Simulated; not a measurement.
# BeP2K4, PBE: a self-consistent calculation at fixed positions

Program: an electronic-structure code (development build), plane waves with its own PAW datasets. The cell is a known structure type with other elements put in, at an estimated volume. It was generated, and needn't be a real material.

## Input

Lengths are in Å, energies in eV and positions fractional. Keys for the starting density, mixing and convergence are left out.

```yaml
crystal:
  lattice:
    - [5.650803, 0.0, 0.0]
    - [-2.825402, 4.893741, 0.0]
    - [0.0, -3.262491, 8.680059]
  atoms:
    - { symbol: Be, position: [0.0, 0.0, 0.0] }
    - { symbol: P, position: [0.0845, 0.169, 0.2535] }
    - { symbol: P, position: [0.9155, 0.831, 0.7465] }
    - { symbol: K, position: [0.3894, 0.7788, 0.1682] }
    - { symbol: K, position: [0.6106, 0.2212, 0.8318] }
    - { symbol: K, position: [0.2086, 0.4172, 0.6258] }
    - { symbol: K, position: [0.7914, 0.5828, 0.3742] }
kpoints:
  mp_grid: { grid: [4, 4, 2], shift: [0.0, 0.0, 0.5] }
magnetization:
  spin_polarized: false
scf:
  occupations: { method: fermi_dirac, width: 0.0143 }
  lower_state_search: "off"
hamiltonian:
  pseudopotentials: { kind: paw }
  xc: pbe
basis:
  ecutwfc: 420
```

## Result

- Free energy: -7757.5908 eV per cell, -1108.2273 eV per atom (its zero depends on the PAW datasets)
- Energy extrapolated to zero smearing: -7757.5908 eV per cell
- Valence electrons: 48
- k-points at the start of the run: 10
- Spin: not polarised

Electrons near each atom are the smooth valence density's integral over a sphere (radii in Å: Be 1.31, P 1.39, K 1.40). The spheres may overlap, only waves up to 11 Å⁻¹ are summed, and the values aren't ionic charges.

| Atom | Electrons |
|---|---|
| Be 1 | 1.67 |
| P 2 | 4.34 |
| P 3 | 4.34 |
| K 4 | 7.84 |
| K 5 | 7.84 |
| K 6 | 7.84 |
| K 7 | 7.84 |

Long-wave Fourier components of the smooth valence density, as its integral over the cell times exp(-iG·r), in electrons:

| h k l | d, Å | Re | Im |
|---|---|---|---|
| 0 0 1 | 8.680 | -1.93 | 0.00 |
| 0 1 -1 | 4.809 | 0.59 | 0.00 |
| 1 -1 0 | 4.809 | 0.59 | 0.00 |
| 1 0 0 | 4.809 | 0.59 | 0.00 |
| 0 1 0 | 4.581 | -4.67 | 0.00 |
| 1 0 -1 | 4.581 | -4.67 | 0.00 |
| 1 -1 1 | 4.581 | -4.67 | 0.00 |
| 0 0 2 | 4.340 | -12.7 | 0.00 |
| 0 1 -2 | 3.912 | -7.50 | 0.00 |
| 1 -1 -1 | 3.912 | -7.50 | 0.00 |
| 1 0 1 | 3.912 | -7.50 | 0.00 |
| 0 1 1 | 3.566 | 18.4 | 0.00 |
| 1 0 -2 | 3.566 | 18.4 | 0.00 |
| 1 -1 2 | 3.566 | 18.4 | 0.00 |

This state isn't known to be the ground state.
